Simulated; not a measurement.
# GdCl4, PBE: a self-consistent calculation at fixed positions

Program: an electronic-structure code (development build), plane waves with its own PAW datasets. The system is an isolated atom, molecule or cluster in a periodic box.

## Input

Lengths are in Å, energies in eV and positions fractional. Keys for the starting density, mixing and convergence are left out.

```yaml
crystal:
  lattice:
    - [14.032473, 0.0, 0.0]
    - [0.0, 14.032473, 0.0]
    - [0.0, 0.0, 14.032473]
  atoms:
    - { symbol: Gd, position: [0.5, 0.5, 0.5] }
    - { symbol: Cl, position: [0.620112664, 0.620112664, 0.620112664] }
    - { symbol: Cl, position: [0.620112664, 0.379887336, 0.379887336] }
    - { symbol: Cl, position: [0.379887336, 0.620112664, 0.379887336] }
    - { symbol: Cl, position: [0.379887336, 0.379887336, 0.620112664] }
kpoints:
  mp_grid: { grid: [1, 1, 1], shift: [0.0, 0.0, 0.0] }
magnetization:
  spin_polarized: false
scf:
  occupations: { method: fermi_dirac, width: 0.0197 }
  lower_state_search: "off"
hamiltonian:
  pseudopotentials: { kind: paw }
  xc: pbe
basis:
  ecutwfc: 420
```

## Result

- Free energy: -13647.4406 eV per cell, -2729.4881 eV per atom (its zero depends on the PAW datasets)
- Energy extrapolated to zero smearing: -13647.3996 eV per cell
- Valence electrons: 46
- k-points at the start of the run: 1
- Spin: not polarised

Electrons near each atom are the smooth valence density's integral over a sphere (radii in Å: Gd 1.40, Cl 1.28). The spheres may overlap, only waves up to 11 Å⁻¹ are summed, and the values aren't ionic charges.

| Atom | Electrons |
|---|---|
| Gd 1 | 15.49 |
| Cl 2 | 6.03 |
| Cl 3 | 6.03 |
| Cl 4 | 6.03 |
| Cl 5 | 6.03 |

Long-wave Fourier components of the smooth valence density, as its integral over the cell times exp(-iG·r), in electrons:

| h k l | d, Å | Re | Im |
|---|---|---|---|
| 0 0 1 | 14.033 | -37.0 | 0.00 |
| 0 1 0 | 14.033 | -37.0 | 0.00 |
| 1 0 0 | 14.033 | -37.0 | 0.00 |
| 0 1 1 | 9.922 | 30.5 | 0.00 |
| 0 1 -1 | 9.922 | 30.5 | 0.00 |
| 1 0 1 | 9.922 | 30.5 | 0.00 |
| 1 0 -1 | 9.922 | 30.5 | 0.00 |
| 1 1 0 | 9.922 | 30.5 | 0.00 |
| 1 -1 0 | 9.922 | 30.5 | 0.00 |
| 1 1 1 | 8.102 | -25.9 | -8.34 |
| 1 1 -1 | 8.102 | -25.9 | 8.34 |
| 1 -1 1 | 8.102 | -25.9 | 8.34 |
| 1 -1 -1 | 8.102 | -25.9 | -8.34 |
| 0 0 2 | 7.016 | 17.0 | 0.00 |

A later search on this cell and these settings reached a state 3.2 meV per atom lower, so the state above isn't the ground state.
